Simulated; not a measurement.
# Hf2Mg2F8, a composed functional: a self-consistent calculation at fixed positions

Program: an electronic-structure code (development build), plane waves with its own PAW datasets. The cell is a known structure type with other elements put in, at an estimated volume. It was generated, and needn't be a real material.

## Input

Lengths are in Å, energies in eV and positions fractional. Keys for the starting density, mixing and convergence are left out.

```yaml
crystal:
  lattice:
    - [3.726831, 0.0, 0.0]
    - [1.863416, -6.857294, 0.0]
    - [0.0, 0.0, -5.337027]
  atoms:
    - { symbol: Hf, position: [0.34183, 0.31634, 0.95382] }
    - { symbol: Hf, position: [0.65817, 0.68366, 0.45382] }
    - { symbol: Mg, position: [0.9165, 0.167, 0.4052] }
    - { symbol: Mg, position: [0.0835, 0.833, 0.9052] }
    - { symbol: F, position: [0.8398, 0.3204, 0.687] }
    - { symbol: F, position: [0.1602, 0.6796, 0.187] }
    - { symbol: F, position: [0.0327, 0.9346, 0.5709] }
    - { symbol: F, position: [0.9673, 0.0654, 0.0709] }
    - { symbol: F, position: [0.7999, 0.4002, 0.2131] }
    - { symbol: F, position: [0.2001, 0.5998, 0.7131] }
    - { symbol: F, position: [0.4157, 0.1686, 0.387] }
    - { symbol: F, position: [0.5843, 0.8314, 0.887] }
kpoints:
  mp_grid: { grid: [5, 3, 4], shift: [0.0, 0.0, 0.5] }
magnetization:
  spin_polarized: false
scf:
  occupations: { method: cold, width: 0.0118 }
  lower_state_search: "off"
hamiltonian:
  pseudopotentials: { kind: paw }
  xc: { exchange: { rpbe: 0.41, slater: 0.59 }, correlation: pbe }
basis:
  ecutwfc: 420
```

## Result

- Free energy: -41242.1953 eV per cell, -3436.8496 eV per atom (its zero depends on the PAW datasets)
- Energy extrapolated to zero smearing: -41242.1953 eV per cell
- Valence electrons: 128
- k-points at the start of the run: 16
- Spin: not polarised

Electrons near each atom are the smooth valence density's integral over a sphere (radii in Å: Hf 1.40, Mg 1.40, F 0.96). The spheres may overlap, only waves up to 11 Å⁻¹ are summed, and the values aren't ionic charges.

| Atom | Electrons |
|---|---|
| Hf 1 | 23.75 |
| Hf 2 | 23.75 |
| Mg 3 | 11.21 |
| Mg 4 | 11.21 |
| F 5 | 6.74 |
| F 6 | 6.74 |
| F 7 | 6.77 |
| F 8 | 6.77 |
| F 9 | 6.74 |
| F 10 | 6.74 |
| F 11 | 6.76 |
| F 12 | 6.76 |

Long-wave Fourier components of the smooth valence density, as its integral over the cell times exp(-iG·r), in electrons:

| h k l | d, Å | Re | Im |
|---|---|---|---|
| 0 1 0 | 6.857 | -7.62 | 0.00 |
| 0 1 1 | 4.212 | -2.89 | -18.0 |
| 0 1 -1 | 4.212 | 2.89 | -18.0 |
| 1 0 0 | 3.596 | 3.35 | 0.00 |
| 1 1 0 | 3.596 | 3.35 | 0.00 |
| 0 2 0 | 3.429 | -34.5 | 0.00 |
| 1 0 1 | 2.982 | 11.2 | -28.7 |
| 1 0 -1 | 2.982 | -11.2 | -28.7 |
| 1 1 1 | 2.982 | -11.2 | 28.7 |
| 1 1 -1 | 2.982 | 11.2 | 28.7 |
| 1 2 0 | 2.889 | 23.2 | 0.00 |
| 1 -1 0 | 2.889 | 23.2 | 0.00 |
| 0 2 1 | 2.885 | -20.8 | 33.0 |
| 0 2 -1 | 2.885 | 20.8 | 33.0 |

This state isn't known to be the ground state.
